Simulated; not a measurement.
# NaNbO3, PBEsol with spin-orbit coupling: a self-consistent calculation at fixed positions

Program: an electronic-structure code (development build), plane waves with its own PAW datasets. The cell is strained, with displaced atoms. It was generated, and needn't be a real material.

## Input

Lengths are in Å, energies in eV and positions fractional. Keys for the starting density, mixing and convergence are left out.

```yaml
crystal:
  lattice:
    - [3.842556, -0.013168, -0.050895]
    - [-0.013168, 3.796181, -0.042998]
    - [-0.050895, -0.042998, 3.747855]
  atoms:
    - { symbol: Na, position: [0.976207, 0.979546, 0.973715] }
    - { symbol: Nb, position: [0.503626, 0.541062, 0.478679], spin: 1, spin_axis: [-0.01358, -0.01147, 0.99984] }
    - { symbol: O, position: [0.467829, 0.481234, 0.014705] }
    - { symbol: O, position: [0.997972, 0.501339, 0.490041] }
    - { symbol: O, position: [0.473839, 0.038739, 0.512841] }
kpoints:
  mp_grid: { grid: [5, 5, 5], shift: [0.0, 0.5, 0.0] }
magnetization:
  noncollinear: true
  spin_orbit: true
scf:
  occupations: { method: fermi_dirac, width: 0.0204 }
hamiltonian:
  pseudopotentials: { kind: paw_fr }
  xc: pbesol
basis:
  ecutwfc: 420
```

## Result

- Free energy: -7658.9465 eV per cell, -1531.7893 eV per atom (its zero depends on the PAW datasets)
- Energy extrapolated to zero smearing: -7658.9465 eV per cell
- Valence electrons: 40
- k-points at the start of the run: 125
- Spin: spinor wavefunctions, with every site's spin moment under 0.01 μB

Electrons near each atom are the smooth valence density's integral over a sphere (radii in Å: Na 1.40, Nb 1.40, O 0.95). The spheres may overlap, only waves up to 11 Å⁻¹ are summed, and the values aren't ionic charges.

| Atom | Electrons |
|---|---|
| Na 1 | 8.31 |
| Nb 2 | 12.97 |
| O 3 | 5.90 |
| O 4 | 5.82 |
| O 5 | 5.85 |

Long-wave Fourier components of the smooth valence density, as the integral over the cell of the density times exp(-iG·r), in electrons:

| h k l | d, Å | Re | Im |
|---|---|---|---|
| 1 0 0 | 3.841 | -6.03 | -0.52 |
| 0 1 0 | 3.795 | -5.96 | 1.25 |
| 0 0 1 | 3.746 | -6.04 | -0.30 |
| 1 0 -1 | 2.719 | 8.08 | -1.08 |
| 1 -1 0 | 2.710 | 8.22 | 0.11 |
| 0 1 -1 | 2.697 | 7.72 | -3.03 |
| 1 1 0 | 2.690 | 7.34 | 1.71 |
| 1 0 1 | 2.647 | 7.60 | 2.19 |
| 0 1 1 | 2.636 | 7.78 | 2.56 |
| 1 1 -1 | 2.222 | 11.7 | 3.69 |
| 1 -1 -1 | 2.198 | 11.1 | 0.83 |
| 1 -1 1 | 2.193 | 11.5 | 0.80 |
| 1 1 1 | 2.150 | 10.7 | 3.45 |
| 2 0 0 | 1.921 | 16.7 | 3.51 |

This state isn't known to be the ground state.
